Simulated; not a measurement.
# Ta2S4Cu2, PBE: a self-consistent calculation at fixed positions

Program: an electronic-structure code (development build), plane waves with its own PAW datasets. The cell is a known structure type with other elements put in, at an estimated volume. It was generated, and needn't be a real material.

## Input

Lengths are in Å, energies in eV and positions fractional. Keys for the starting density, mixing and convergence are left out.

```yaml
crystal:
  lattice:
    - [1.552364, 2.688771, 0.0]
    - [-1.552364, 2.688771, 0.0]
    - [0.0, 0.0, 16.380311]
  atoms:
    - { symbol: Ta, position: [0.3333, 0.3334, 0.25] }
    - { symbol: Ta, position: [0.6666, 0.6667, 0.75] }
    - { symbol: S, position: [0.0, 0.0, 0.16] }
    - { symbol: S, position: [0.0, 0.0, 0.66] }
    - { symbol: S, position: [0.0, 0.0, 0.34] }
    - { symbol: S, position: [0.0, 0.0, 0.84] }
    - { symbol: Cu, position: [0.0, 0.0, 0.0] }
    - { symbol: Cu, position: [0.0, 0.0, 0.5] }
kpoints:
  mp_grid: { grid: [7, 7, 2], shift: [0.0, 0.0, 0.5] }
magnetization:
  spin_polarized: true
  magnetic_field: 8.63
scf:
  occupations: { method: fermi_dirac }
hamiltonian:
  pseudopotentials: { kind: paw }
  xc: pbe
basis:
  ecutwfc: 420
```

## Result

- Free energy: -36725.7848 eV per cell, -4590.7231 eV per atom (its zero depends on the PAW datasets)
- Energy extrapolated to zero smearing: -36725.7358 eV per cell
- Valence electrons: 88
- k-points at the start of the run: 16
- Spin: collinear, with every site's spin moment under 0.01 μB

Electrons near each atom are the smooth valence density's integral over a sphere (radii in Å: Ta 1.40, S 1.32, Cu 1.40). The spheres may overlap, only waves up to 11 Å⁻¹ are summed, and the values aren't ionic charges.

| Atom | Electrons |
|---|---|
| Ta 1 | 12.06 |
| Ta 2 | 12.06 |
| S 3 | 5.79 |
| S 4 | 5.79 |
| S 5 | 5.79 |
| S 6 | 5.79 |
| Cu 7 | 18.09 |
| Cu 8 | 18.09 |

Long-wave Fourier components of the smooth valence density, as its integral over the cell times exp(-iG·r), in electrons:

| h k l | d, Å | Re | Im |
|---|---|---|---|
| 0 0 2 | 8.190 | 3.82 | 0.00 |
| 0 0 4 | 4.095 | 40.3 | 0.00 |
| 0 0 6 | 2.730 | 24.7 | 0.00 |
| 0 1 0 | 2.689 | 30.4 | 0.00 |
| 1 0 0 | 2.689 | 30.4 | 0.00 |
| 1 1 0 | 2.689 | 30.4 | 0.00 |
| 0 1 1 | 2.653 | -9.83 | 0.00 |
| 0 1 -1 | 2.653 | 9.83 | 0.00 |
| 1 0 1 | 2.653 | -9.83 | 0.00 |
| 1 0 -1 | 2.653 | 9.83 | 0.00 |
| 1 1 1 | 2.653 | 9.83 | 0.00 |
| 1 1 -1 | 2.653 | -9.83 | 0.00 |
| 0 1 2 | 2.555 | 28.9 | 0.00 |
| 0 1 -2 | 2.555 | 28.9 | 0.00 |

This state isn't known to be the ground state.
